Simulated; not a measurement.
# F2Sr2Se2Mn2, a composed functional: a self-consistent calculation at fixed positions

Program: an electronic-structure code (development build), plane waves with its own PAW datasets. The cell is a known structure type with other elements put in, at an estimated volume. It was generated, and needn't be a real material.

## Input

Lengths are in Å, energies in eV and positions fractional. Keys for the starting density, mixing and convergence are left out.

```yaml
crystal:
  lattice:
    - [4.134002, 0.0, 0.0]
    - [0.0, 4.134002, 0.0]
    - [0.0, 0.0, 8.996516]
  atoms:
    - { symbol: F, position: [0.25, 0.75, 0.5] }
    - { symbol: F, position: [0.75, 0.25, 0.5] }
    - { symbol: Sr, position: [0.25, 0.25, 0.1601] }
    - { symbol: Sr, position: [0.75, 0.75, 0.8399] }
    - { symbol: Se, position: [0.25, 0.25, 0.6708] }
    - { symbol: Se, position: [0.75, 0.75, 0.3292] }
    - { symbol: Mn, position: [0.25, 0.75, 0.0], spin: 4.5 }
    - { symbol: Mn, position: [0.75, 0.25, 0.0], spin: -4.5 }
kpoints:
  mp_grid: { grid: [4, 4, 2], shift: [0.0, 0.0, 0.5] }
magnetization:
  spin_polarized: true
scf:
  occupations: { method: fermi_dirac }
hamiltonian:
  pseudopotentials: { kind: paw }
  xc:
    exchange: { pbe: { weight: 1.0, kappa: 0.656, mu: 0.1912 } }
    correlation: pbe
basis:
  ecutwfc: 420
```

## Result

- Free energy: -27330.7386 eV per cell, -3416.3423 eV per atom (its zero depends on the PAW datasets)
- Energy extrapolated to zero smearing: -27330.6362 eV per cell
- Valence electrons: 96
- k-points at the start of the run: 6
- Spin: collinear
- Total spin moment of the cell: about 0.0 μB

Electrons near each atom are the smooth valence density's integral over a sphere (radii in Å: F 0.96, Sr 1.40, Se 1.40, Mn 1.40). The spheres may overlap, only waves up to 11 Å⁻¹ are summed, and the values aren't ionic charges. The spin moments are the program's own, from other spheres that don't overlap.

| Atom | Electrons | Spin moment, μB |
|---|---|---|
| F 1 | 6.56 | 0.00 |
| F 2 | 6.56 | 0.00 |
| Sr 3 | 8.45 | 0.00 |
| Sr 4 | 8.45 | 0.00 |
| Se 5 | 14.57 | 0.00 |
| Se 6 | 14.57 | 0.00 |
| Mn 7 | 14.51 | 3.09 |
| Mn 8 | 14.51 | -3.09 |

Long-wave Fourier components of the smooth valence density, as its integral over the cell times exp(-iG·r), in electrons:

| h k l | d, Å | Re | Im |
|---|---|---|---|
| 0 0 1 | 8.996 | 9.93 | 0.00 |
| 0 0 2 | 4.498 | 17.6 | 0.00 |
| 0 1 1 | 3.756 | 11.8 | 0.00 |
| 0 1 -1 | 3.756 | -11.8 | 0.00 |
| 1 0 1 | 3.756 | 11.8 | 0.00 |
| 1 0 -1 | 3.756 | -11.8 | 0.00 |
| 0 1 2 | 3.044 | -26.6 | 0.00 |
| 0 1 -2 | 3.044 | 26.6 | 0.00 |
| 1 0 2 | 3.044 | -26.6 | 0.00 |
| 1 0 -2 | 3.044 | 26.6 | 0.00 |
| 0 0 3 | 2.999 | 22.2 | 0.00 |
| 1 1 0 | 2.923 | 1.23 | 0.00 |
| 1 -1 0 | 2.923 | -1.23 | 0.00 |
| 1 1 1 | 2.780 | 14.5 | 0.00 |

This state isn't known to be the ground state.
